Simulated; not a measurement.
# Co2Se2, r2SCAN: a self-consistent calculation at fixed positions

Program: an electronic-structure code (development build), plane waves with its own PAW datasets. The cell is a known structure type with other elements put in, at an estimated volume. It was generated, and needn't be a real material.

## Input

Lengths are in Å, energies in eV and positions fractional. Keys for the starting density, mixing and convergence are left out.

```yaml
crystal:
  lattice:
    - [5.33195358, 2.66597679, 2.66597679]
    - [2.66597679, 5.33195358, 2.66597679]
    - [2.66597679, 2.66597679, 5.33195358]
  symmetry: { detect: false, time_reversal: true }
  atoms:
    - { symbol: Co, position: [0.0, 0.0, 0.0], spin: 3.0 }
    - { symbol: Co, position: [0.5, 0.5, 0.5], spin: -3.0 }
    - { symbol: Se, position: [0.25, 0.25, 0.25] }
    - { symbol: Se, position: [0.75, 0.75, 0.75] }
kpoints:
  mp_grid: { grid: [6, 6, 6], shift: [0.0, 0.0, 0.0] }
magnetization:
  spin_polarized: true
scf:
  occupations: { method: fermi_dirac, width: 0.042 }
hamiltonian:
  pseudopotentials: { kind: paw }
  xc: r2scan
basis:
  ecutwfc: 500
```

## Result

- Free energy: -21219.6990 eV per cell, -5304.9248 eV per atom (its zero depends on the PAW datasets)
- Energy extrapolated to zero smearing: -21219.6990 eV per cell
- Valence electrons: 66
- k-points at the start of the run: 112
- Spin: collinear
- Total spin moment of the cell: about 0.0 μB

Electrons near each atom are the smooth valence density's integral over a sphere (radii in Å: Co 1.39, Se 1.40). The spheres may overlap, only waves up to 11 Å⁻¹ are summed, and the values aren't ionic charges. The spin moments are the program's own, from other spheres that don't overlap.

| Atom | Electrons | Spin moment, μB |
|---|---|---|
| Co 1 | 16.04 | 2.41 |
| Co 2 | 16.04 | -2.41 |
| Se 3 | 15.16 | 0.00 |
| Se 4 | 15.16 | 0.00 |

Long-wave Fourier components of the smooth valence density, as the integral over the cell of the density times exp(-iG·r), in electrons:

| h k l | d, Å | Re | Im |
|---|---|---|---|
| 0 1 1 | 3.078 | 3.04 | 0.00 |
| 2 2 2 | 3.078 | 3.04 | 0.00 |
| 1 0 1 | 3.078 | 3.04 | 0.00 |
| 1 1 0 | 3.078 | 3.10 | 0.00 |
| 1 2 1 | 2.666 | 43.4 | 0.00 |
| 1 1 2 | 2.666 | 43.4 | 0.00 |
| 2 1 1 | 2.666 | 43.4 | 0.00 |
| 2 3 3 | 1.885 | 32.7 | 0.00 |
| 3 3 2 | 1.885 | 32.9 | 0.00 |
| 0 1 -1 | 1.885 | 33.0 | 0.00 |
| 1 0 -1 | 1.885 | 33.0 | 0.00 |
| 1 -1 0 | 1.885 | 32.8 | 0.00 |
| 3 2 3 | 1.885 | 32.7 | 0.00 |
| 1 3 2 | 1.608 | 3.27 | 0.00 |

This state isn't known to be the ground state.
